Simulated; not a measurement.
# Te8I4Cu4, r2SCAN: a self-consistent calculation at fixed positions

Program: an electronic-structure code (development build), plane waves with its own PAW datasets. The cell matches entry 7223695 of the Crystallography Open Database, at 1.046 times its volume per atom.

## Input

Lengths are in Å, energies in eV and positions fractional. Keys for the starting density, mixing and convergence are left out.

```yaml
crystal:
  lattice:
    - [8.7955429, 0.0, 0.0]
    - [0.0, 4.98803206, 0.0]
    - [-11.86080737, 0.0, 11.81948405]
  atoms:
    - { symbol: Te, position: [0.9913, 0.4971, 0.3535] }
    - { symbol: Te, position: [0.0087, 0.9971, 0.1465] }
    - { symbol: Te, position: [0.0087, 0.5029, 0.6465] }
    - { symbol: Te, position: [0.9913, 0.0029, 0.8535] }
    - { symbol: I, position: [0.6896, 0.8887, 0.3929] }
    - { symbol: I, position: [0.3104, 0.3887, 0.1071] }
    - { symbol: I, position: [0.3104, 0.1113, 0.6071] }
    - { symbol: I, position: [0.6896, 0.6113, 0.8929] }
    - { symbol: Te, position: [0.2842, 0.2776, 0.3543] }
    - { symbol: Te, position: [0.7158, 0.7776, 0.1457] }
    - { symbol: Te, position: [0.7158, 0.7224, 0.6457] }
    - { symbol: Te, position: [0.2842, 0.2224, 0.8543] }
    - { symbol: Cu, position: [0.6857, 0.1341, 0.2489] }
    - { symbol: Cu, position: [0.3143, 0.6341, 0.2511] }
    - { symbol: Cu, position: [0.3143, 0.8659, 0.7511] }
    - { symbol: Cu, position: [0.6857, 0.3659, 0.7489] }
kpoints:
  mp_grid: { grid: [3, 4, 2], shift: [0.0, 0.5, 0.0] }
magnetization:
  spin_polarized: false
scf:
  occupations: { method: fermi_dirac }
  lower_state_search: "off"
hamiltonian:
  pseudopotentials: { kind: paw }
  xc: r2scan
basis:
  ecutwfc: 500
```

## Result

- Free energy: -112597.9816 eV per cell, -7037.3739 eV per atom (its zero depends on the PAW datasets)
- Energy extrapolated to zero smearing: -112597.9769 eV per cell
- Valence electrons: 272
- k-points at the start of the run: 8
- Spin: not polarised

Electrons near each atom are the smooth valence density's integral over a sphere (radii in Å: Te 1.40, I 1.40, Cu 1.40). The spheres may overlap, only waves up to 11 Å⁻¹ are summed, and the values aren't ionic charges.

| Atom | Electrons |
|---|---|
| Te 1 | 14.03 |
| Te 2 | 14.03 |
| Te 3 | 14.03 |
| Te 4 | 14.03 |
| I 5 | 15.12 |
| I 6 | 15.12 |
| I 7 | 15.12 |
| I 8 | 15.12 |
| Te 9 | 14.06 |
| Te 10 | 14.06 |
| Te 11 | 14.06 |
| Te 12 | 14.06 |
| Cu 13 | 18.43 |
| Cu 14 | 18.43 |
| Cu 15 | 18.43 |
| Cu 16 | 18.43 |

Long-wave Fourier components of the smooth valence density, as its integral over the cell times exp(-iG·r), in electrons:

| h k l | d, Å | Re | Im |
|---|---|---|---|
| 1 0 -2 | 7.915 | 14.8 | 0.00 |
| 1 0 0 | 6.208 | -6.53 | 0.00 |
| 0 0 2 | 5.910 | -85.6 | 0.00 |
| 0 1 1 | 4.596 | 3.20 | 0.00 |
| 0 1 -1 | 4.596 | 3.20 | 0.00 |
| 1 1 -1 | 4.304 | -28.5 | 0.00 |
| 1 -1 -1 | 4.304 | -28.5 | 0.00 |
| 2 0 -2 | 4.257 | 25.9 | 0.00 |
| 1 1 -2 | 4.220 | -43.6 | 0.00 |
| 1 -1 -2 | 4.220 | 43.6 | 0.00 |
| 1 0 -4 | 3.976 | 3.13 | 0.00 |
| 2 0 -4 | 3.957 | -43.3 | 0.00 |
| 1 1 0 | 3.889 | -28.1 | 0.00 |
| 1 -1 0 | 3.889 | 28.1 | 0.00 |

This state isn't known to be the ground state.
